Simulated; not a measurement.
# AgSb2Ce, PBE: a self-consistent calculation at fixed positions

Program: an electronic-structure code (development build), plane waves with its own PAW datasets. The cell is a known structure type with other elements put in, then strained and with its atoms displaced. It was generated, and needn't be a real material.

## Input

Lengths are in Å, energies in eV and positions fractional. Keys for the starting density, mixing and convergence are left out.

```yaml
crystal:
  lattice:
    - [-0.008402, 3.43635, 3.622417]
    - [3.453684, -0.038168, 3.652183]
    - [3.439047, 3.451479, -0.023531]
  atoms:
    - { symbol: Ag, position: [0.987939, 0.012828, 0.998763] }
    - { symbol: Sb, position: [0.269876, 0.238906, 0.255976] }
    - { symbol: Sb, position: [0.757443, 0.755753, 0.744615] }
    - { symbol: Ce, position: [0.504336, 0.508349, 0.499098] }
kpoints:
  mp_grid: { grid: [5, 5, 5], shift: [0.0, 0.5, 0.5] }
magnetization:
  spin_polarized: false
scf:
  occupations: { method: fermi_dirac }
  lower_state_search: "off"
hamiltonian:
  pseudopotentials: { kind: paw }
  xc: pbe
basis:
  ecutwfc: 420
```

## Result

- Free energy: -27135.9424 eV per cell, -6783.9856 eV per atom (its zero depends on the PAW datasets)
- Energy extrapolated to zero smearing: -27135.8668 eV per cell
- Valence electrons: 61
- k-points at the start of the run: 63
- Spin: not polarised

Electrons near each atom are the smooth valence density's integral over a sphere (radii in Å: Ag 1.40, Sb 1.40, Ce 1.40). The spheres may overlap, only waves up to 11 Å⁻¹ are summed, and the values aren't ionic charges.

| Atom | Electrons |
|---|---|
| Ag 1 | 18.07 |
| Sb 2 | 13.29 |
| Sb 3 | 13.28 |
| Ce 4 | 9.58 |

Long-wave Fourier components of the smooth valence density, as its integral over the cell times exp(-iG·r), in electrons:

| h k l | d, Å | Re | Im |
|---|---|---|---|
| 0 1 0 | 4.093 | 9.22 | -0.81 |
| 0 0 1 | 4.070 | 7.32 | 0.08 |
| 1 0 0 | 4.049 | 7.21 | 1.38 |
| 1 1 1 | 4.035 | 8.60 | 0.52 |
| 1 1 0 | 3.649 | -0.18 | 0.86 |
| 1 0 1 | 3.463 | -0.26 | 2.79 |
| 0 1 1 | 3.450 | -0.39 | -1.58 |
| 0 1 -1 | 2.531 | 29.2 | -0.88 |
| 1 2 1 | 2.509 | 28.9 | -2.05 |
| 1 0 -1 | 2.505 | 29.0 | -0.62 |
| 2 1 1 | 2.493 | 28.6 | -1.78 |
| 1 -1 0 | 2.452 | 28.1 | 0.24 |
| 1 1 2 | 2.436 | 28.0 | -1.15 |
| 1 2 0 | 2.189 | 6.39 | -0.51 |

This state isn't known to be the ground state.
